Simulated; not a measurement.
# Sn2Bi4, PBE: a self-consistent calculation at fixed positions

Program: an electronic-structure code (development build), plane waves with its own PAW datasets. The cell is a known structure type with other elements put in, at an estimated volume. It was generated, and needn't be a real material.

## Input

Lengths are in Å, energies in eV and positions fractional. Keys for the starting density, mixing and convergence are left out.

```yaml
crystal:
  lattice:
    - [6.319411, 0.0, 0.0]
    - [0.0, 6.319411, 0.0]
    - [0.0, 0.0, 4.250559]
  atoms:
    - { symbol: Sn, position: [0.0, 0.0, 0.0] }
    - { symbol: Sn, position: [0.5, 0.5, 0.5] }
    - { symbol: Bi, position: [0.307, 0.307, 0.0] }
    - { symbol: Bi, position: [0.193, 0.807, 0.5] }
    - { symbol: Bi, position: [0.693, 0.693, 0.0] }
    - { symbol: Bi, position: [0.807, 0.193, 0.5] }
kpoints:
  mp_grid: { grid: [3, 3, 4], shift: [0.0, 0.0, 0.0] }
magnetization:
  spin_polarized: false
scf:
  occupations: { method: fermi_dirac }
  lower_state_search: "off"
hamiltonian:
  pseudopotentials: { kind: paw }
  xc: pbe
basis:
  ecutwfc: 420
```

## Result

- Free energy: -61628.2378 eV per cell, -10271.3730 eV per atom (its zero depends on the PAW datasets)
- Energy extrapolated to zero smearing: -61628.1374 eV per cell
- Valence electrons: 88
- k-points at the start of the run: 9
- Spin: not polarised

Electrons near each atom are the smooth valence density's integral over a sphere (radii in Å: Sn 1.40, Bi 1.40). The spheres may overlap, only waves up to 11 Å⁻¹ are summed, and the values aren't ionic charges.

| Atom | Electrons |
|---|---|
| Sn 1 | 12.64 |
| Sn 2 | 12.64 |
| Bi 3 | 13.01 |
| Bi 4 | 13.01 |
| Bi 5 | 13.01 |
| Bi 6 | 13.01 |

Long-wave Fourier components of the smooth valence density, as its integral over the cell times exp(-iG·r), in electrons:

| h k l | d, Å | Re | Im |
|---|---|---|---|
| 1 1 0 | 4.468 | 26.5 | 0.00 |
| 1 -1 0 | 4.468 | 26.5 | 0.00 |
| 0 1 1 | 3.527 | 5.54 | 0.00 |
| 0 1 -1 | 3.527 | 5.54 | 0.00 |
| 1 0 1 | 3.527 | 5.54 | 0.00 |
| 1 0 -1 | 3.527 | 5.54 | 0.00 |
| 0 2 0 | 3.160 | -7.98 | 0.00 |
| 2 0 0 | 3.160 | -7.98 | 0.00 |
| 1 1 1 | 3.080 | -28.5 | 0.00 |
| 1 1 -1 | 3.080 | -28.5 | 0.00 |
| 1 -1 1 | 3.080 | 28.5 | 0.00 |
| 1 -1 -1 | 3.080 | 28.5 | 0.00 |
| 1 2 0 | 2.826 | 18.1 | 0.00 |
| 1 -2 0 | 2.826 | -18.1 | 0.00 |

This state isn't known to be the ground state.
